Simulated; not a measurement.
# Cs2SbAgCl6, a composed functional: a self-consistent calculation at fixed positions

Program: an electronic-structure code (development build), plane waves with its own PAW datasets. The cell is strained, with displaced atoms. It was generated, and needn't be a real material.

## Input

Lengths are in Å, energies in eV and positions fractional. Keys for the starting density, mixing and convergence are left out.

```yaml
crystal:
  lattice:
    - [0.006091, 5.443838, 5.463139]
    - [5.507874, -0.042591, 5.511821]
    - [5.457991, 5.442637, 0.007292]
  atoms:
    - { symbol: Cs, position: [0.239111, 0.239049, 0.26664] }
    - { symbol: Cs, position: [0.771353, 0.786725, 0.686196] }
    - { symbol: Sb, position: [0.007965, 0.041607, 0.983549] }
    - { symbol: Ag, position: [0.49819, 0.466153, 0.580642] }
    - { symbol: Cl, position: [0.727938, 0.198827, 0.321782] }
    - { symbol: Cl, position: [0.256594, 0.721146, 0.246324] }
    - { symbol: Cl, position: [0.281454, 0.760786, 0.723646] }
    - { symbol: Cl, position: [0.765953, 0.25862, 0.709258] }
    - { symbol: Cl, position: [0.260681, 0.217698, 0.784521] }
    - { symbol: Cl, position: [0.783994, 0.735767, 0.239199] }
kpoints:
  mp_grid: { grid: [2, 2, 2], shift: [0, 0, 0] }
magnetization:
  spin_polarized: false
scf:
  occupations: { method: fermi_dirac, width: 0.0189 }
hamiltonian:
  pseudopotentials: { kind: paw }
  xc: { exchange: pbesol, correlation: pbesol, exx: { coeff: 0.252 } }
basis:
  ecutwfc: 420
```

## Result

The hybrid ran on the mesh above. Its free energy and density were then corrected to a 3×3×3 mesh, by adding the change that a PBEsol run showed between the two meshes.

- Free energy: -31619.6086 eV per cell, -3161.9609 eV per atom (its zero depends on the PAW datasets)
- Valence electrons: 94
- k-points at the start of the run: 8
- Spin: not polarised

Electrons near each atom are the smooth valence density's integral over a sphere (radii in Å: Cs 1.40, Sb 1.40, Ag 1.40, Cl 1.28). The spheres may overlap, only waves up to 11 Å⁻¹ are summed, and the values aren't ionic charges.

| Atom | Electrons |
|---|---|
| Cs 1 | 6.67 |
| Cs 2 | 6.69 |
| Sb 3 | 12.68 |
| Ag 4 | 18.07 |
| Cl 5 | 6.18 |
| Cl 6 | 6.14 |
| Cl 7 | 6.20 |
| Cl 8 | 6.31 |
| Cl 9 | 6.27 |
| Cl 10 | 6.17 |

Long-wave Fourier components of the smooth valence density, as its integral over the cell times exp(-iG·r), in electrons:

| h k l | d, Å | Re | Im |
|---|---|---|---|
| 0 1 0 | 6.378 | -0.81 | -6.42 |
| 1 1 1 | 6.312 | -3.04 | 2.35 |
| 1 0 0 | 6.303 | -3.82 | -0.81 |
| 0 0 1 | 6.301 | -8.97 | 9.06 |
| 1 1 0 | 5.484 | 26.5 | 2.27 |
| 0 1 1 | 5.479 | 26.8 | -4.13 |
| 1 0 1 | 5.464 | 25.5 | -13.8 |
| 1 2 1 | 3.896 | 23.4 | -5.80 |
| 0 1 -1 | 3.885 | 18.5 | 4.99 |
| 1 -1 0 | 3.885 | 23.8 | -0.24 |
| 1 0 -1 | 3.857 | 22.7 | 1.90 |
| 2 1 1 | 3.856 | 23.5 | -5.85 |
| 1 1 2 | 3.854 | 20.2 | -12.0 |
| 1 2 0 | 3.324 | -6.57 | -9.76 |

This state isn't known to be the ground state.
